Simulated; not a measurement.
# Ir4Lu4Si4, a composed functional: a self-consistent calculation at fixed positions

Program: an electronic-structure code (development build), plane waves with its own PAW datasets. The cell is a slab in vacuum. It was generated, and needn't be a real material.

## Input

Lengths are in Å, energies in eV and positions fractional. Keys for the starting density, mixing and convergence are left out.

```yaml
crystal:
  lattice:
    - [4.089801, 0.0, 0.0]
    - [-0.015877, 6.797143, 0.0]
    - [0.0, 0.0, 23.55474224]
  atoms:
    - { symbol: Ir, position: [0.704893, 0.355383, 0.56142187] }
    - { symbol: Ir, position: [0.266887, 0.185391, 0.39996109] }
    - { symbol: Ir, position: [0.706943, 0.807383, 0.45225] }
    - { symbol: Ir, position: [0.209889, 0.725271, 0.60599517] }
    - { symbol: Lu, position: [0.693122, 0.060185, 0.62696314] }
    - { symbol: Lu, position: [0.258666, 0.557349, 0.47605349] }
    - { symbol: Lu, position: [0.795099, 0.520321, 0.36086152] }
    - { symbol: Lu, position: [0.195432, 0.008248, 0.52011275] }
    - { symbol: Si, position: [0.682577, 0.168869, 0.46070932] }
    - { symbol: Si, position: [0.292531, 0.37414, 0.63913848] }
    - { symbol: Si, position: [0.753433, 0.779289, 0.53992494] }
    - { symbol: Si, position: [0.237097, 0.868823, 0.4006766] }
kpoints:
  mp_grid: { grid: [5, 3, 1], shift: [0.5, 0.5, 0.0] }
magnetization:
  spin_polarized: false
scf:
  occupations: { method: gaussian, width: 0.1744 }
  lower_state_search: "off"
hamiltonian:
  pseudopotentials: { kind: paw }
  xc: { exchange: { b88: 0.79, rpbe: 0.21 }, correlation: pbe }
efield:
  axis: 3
  dipole_correction: true
basis:
  ecutwfc: 420
```

## Result

- Free energy: -109482.4909 eV per cell, -9123.5409 eV per atom (its zero depends on the PAW datasets)
- Energy extrapolated to zero smearing: -109482.4144 eV per cell
- Valence electrons: 184
- k-points at the start of the run: 8
- Spin: not polarised

Electrons near each atom are the smooth valence density's integral over a sphere (radii in Å: Ir 1.40, Lu 1.40, Si 1.40). The spheres may overlap, only waves up to 11 Å⁻¹ are summed, and the values aren't ionic charges.

| Atom | Electrons |
|---|---|
| Ir 1 | 15.94 |
| Ir 2 | 16.21 |
| Ir 3 | 16.70 |
| Ir 4 | 15.88 |
| Lu 5 | 23.04 |
| Lu 6 | 23.09 |
| Lu 7 | 22.72 |
| Lu 8 | 23.30 |
| Si 9 | 3.79 |
| Si 10 | 3.18 |
| Si 11 | 4.34 |
| Si 12 | 4.06 |

Long-wave Fourier components of the smooth valence density, as its integral over the cell times exp(-iG·r), in electrons:

| h k l | d, Å | Re | Im |
|---|---|---|---|
| 0 0 1 | 23.555 | -154 | 0.75 |
| 0 0 2 | 11.777 | 83.0 | -1.92 |
| 0 0 3 | 7.852 | -11.1 | 2.68 |
| 0 1 0 | 6.797 | 1.88 | 5.04 |
| 0 1 1 | 6.531 | -1.36 | 18.4 |
| 0 1 -1 | 6.531 | -5.97 | -31.4 |
| 0 0 4 | 5.889 | -26.4 | -1.24 |
| 0 1 2 | 5.887 | 2.83 | -22.8 |
| 0 1 -2 | 5.887 | 10.6 | 42.4 |
| 0 1 3 | 5.139 | -1.20 | 6.50 |
| 0 1 -3 | 5.139 | -12.4 | -31.5 |
| 0 0 5 | 4.711 | 21.3 | -3.46 |
| 0 1 4 | 4.451 | -6.96 | 17.0 |
| 0 1 -4 | 4.451 | 11.6 | 8.81 |

This state isn't known to be the ground state.
